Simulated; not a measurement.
# Mn2Sn2O6, PBE: a self-consistent calculation at fixed positions

Program: an electronic-structure code (development build), plane waves with its own PAW datasets. The cell matches entry 1004021 of the Crystallography Open Database, at 1.012 times its volume per atom.

## Input

Lengths are in Å, energies in eV and positions fractional. Keys for the starting density, mixing and convergence are left out.

```yaml
crystal:
  lattice:
    - [0.0, -3.04189, 4.437919]
    - [2.5114, -1.716377, -4.437919]
    - [3.251962, 1.716377, 4.437919]
  atoms:
    - { symbol: Mn, position: [0.6383, 0.3617, 0.0851] }
    - { symbol: Mn, position: [0.3617, 0.6383, 0.9149] }
    - { symbol: Sn, position: [0.8488, 0.1512, 0.4536] }
    - { symbol: Sn, position: [0.1512, 0.8488, 0.5464] }
    - { symbol: O, position: [0.04, 0.557, 0.744] }
    - { symbol: O, position: [0.443, 0.227, 0.744] }
    - { symbol: O, position: [0.773, 0.96, 0.744] }
    - { symbol: O, position: [0.96, 0.443, 0.256] }
    - { symbol: O, position: [0.557, 0.773, 0.256] }
    - { symbol: O, position: [0.227, 0.04, 0.256] }
kpoints:
  mp_grid: { grid: [4, 4, 4], shift: [0.0, 0.0, 0.5] }
magnetization:
  spin_polarized: false
scf:
  occupations: { method: fermi_dirac }
  lower_state_search: "off"
hamiltonian:
  pseudopotentials: { kind: paw }
  xc: pbe
basis:
  ecutwfc: 420
```

## Result

- Free energy: -23245.4909 eV per cell, -2324.5491 eV per atom (its zero depends on the PAW datasets)
- Energy extrapolated to zero smearing: -23245.2817 eV per cell
- Valence electrons: 94
- k-points at the start of the run: 12
- Spin: not polarised

Electrons near each atom are the smooth valence density's integral over a sphere (radii in Å: Mn 1.40, Sn 1.40, O 0.95). The spheres may overlap, only waves up to 11 Å⁻¹ are summed, and the values aren't ionic charges.

| Atom | Electrons |
|---|---|
| Mn 1 | 14.19 |
| Mn 2 | 14.19 |
| Sn 3 | 12.68 |
| Sn 4 | 12.68 |
| O 5 | 5.68 |
| O 6 | 5.68 |
| O 7 | 5.68 |
| O 8 | 5.68 |
| O 9 | 5.68 |
| O 10 | 5.68 |

Long-wave Fourier components of the smooth valence density, as its integral over the cell times exp(-iG·r), in electrons:

| h k l | d, Å | Re | Im |
|---|---|---|---|
| 0 0 1 | 4.855 | -0.10 | 0.00 |
| 0 1 0 | 4.438 | -2.04 | 0.00 |
| 1 -1 1 | 4.438 | -2.04 | 0.00 |
| 1 0 0 | 4.438 | -2.04 | 0.00 |
| 1 0 1 | 3.925 | -14.2 | 0.00 |
| 0 1 -1 | 3.925 | -14.2 | 0.00 |
| 1 -1 0 | 3.925 | -14.2 | 0.00 |
| 0 1 1 | 2.869 | -27.9 | 0.00 |
| 1 0 -1 | 2.869 | -27.9 | 0.00 |
| 1 -1 2 | 2.869 | -27.9 | 0.00 |
| 1 1 0 | 2.690 | 22.4 | 0.00 |
| 1 -2 1 | 2.690 | 22.4 | 0.00 |
| 2 -1 1 | 2.690 | 22.4 | 0.00 |
| 1 0 2 | 2.470 | 5.95 | 0.00 |

This state isn't known to be the ground state.
